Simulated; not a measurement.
# Sc2Cd6, PBE: a self-consistent calculation at fixed positions

Program: an electronic-structure code (development build), plane waves with its own PAW datasets. The cell is strained, with displaced atoms. It was generated, and needn't be a real material.

## Input

Lengths are in Å, energies in eV and positions fractional. Keys for the starting density, mixing and convergence are left out.

```yaml
crystal:
  lattice:
    - [2.939572, 5.300246, -0.024655]
    - [-3.231895, 5.469019, 0.039917]
    - [-0.049505, 0.006756, 4.773943]
  atoms:
    - { symbol: Sc, position: [0.316588, 0.352668, 0.268983] }
    - { symbol: Sc, position: [0.646775, 0.681246, 0.726529] }
    - { symbol: Cd, position: [0.856098, 0.838601, 0.357641] }
    - { symbol: Cd, position: [0.235495, 0.619581, 0.759026] }
    - { symbol: Cd, position: [0.343002, 0.832065, 0.27397] }
    - { symbol: Cd, position: [0.143967, 0.172256, 0.771227] }
    - { symbol: Cd, position: [0.874978, 0.230957, 0.248201] }
    - { symbol: Cd, position: [0.583053, 0.187189, 0.791094] }
kpoints:
  mp_grid: { grid: [4, 4, 4], shift: [0.0, 0.0, 0.5] }
magnetization:
  spin_polarized: false
scf:
  occupations: { method: fermi_dirac }
  lower_state_search: "off"
hamiltonian:
  pseudopotentials: { kind: paw }
  xc: pbe
basis:
  ecutwfc: 420
```

## Result

- Free energy: -53797.2518 eV per cell, -6724.6565 eV per atom (its zero depends on the PAW datasets)
- Energy extrapolated to zero smearing: -53797.1686 eV per cell
- Valence electrons: 142
- k-points at the start of the run: 32
- Spin: not polarised

Electrons near each atom are the smooth valence density's integral over a sphere (radii in Å: Sc 1.40, Cd 1.40). The spheres may overlap, only waves up to 11 Å⁻¹ are summed, and the values aren't ionic charges.

| Atom | Electrons |
|---|---|
| Sc 1 | 9.63 |
| Sc 2 | 9.60 |
| Cd 3 | 18.98 |
| Cd 4 | 19.08 |
| Cd 5 | 18.96 |
| Cd 6 | 18.93 |
| Cd 7 | 18.95 |
| Cd 8 | 19.06 |

Long-wave Fourier components of the smooth valence density, as its integral over the cell times exp(-iG·r), in electrons:

| h k l | d, Å | Re | Im |
|---|---|---|---|
| 0 1 0 | 5.478 | 12.9 | -5.96 |
| 1 1 0 | 5.379 | 12.9 | 5.13 |
| 1 0 0 | 5.227 | 1.66 | -11.8 |
| 0 0 1 | 4.773 | -7.68 | 3.09 |
| 0 1 1 | 3.634 | 8.69 | -27.6 |
| 1 1 1 | 3.574 | -7.96 | -13.4 |
| 1 1 -1 | 3.567 | 14.9 | 5.29 |
| 0 1 -1 | 3.565 | -15.2 | -2.81 |
| 1 0 -1 | 3.554 | -19.9 | 7.04 |
| 1 0 1 | 3.496 | 9.02 | -18.7 |
| 1 2 0 | 3.175 | -8.10 | -10.5 |
| 1 -1 0 | 3.082 | -3.59 | 16.3 |
| 2 1 0 | 3.029 | -10.3 | -12.5 |
| 0 2 0 | 2.739 | -44.6 | -11.7 |

This state isn't known to be the ground state.
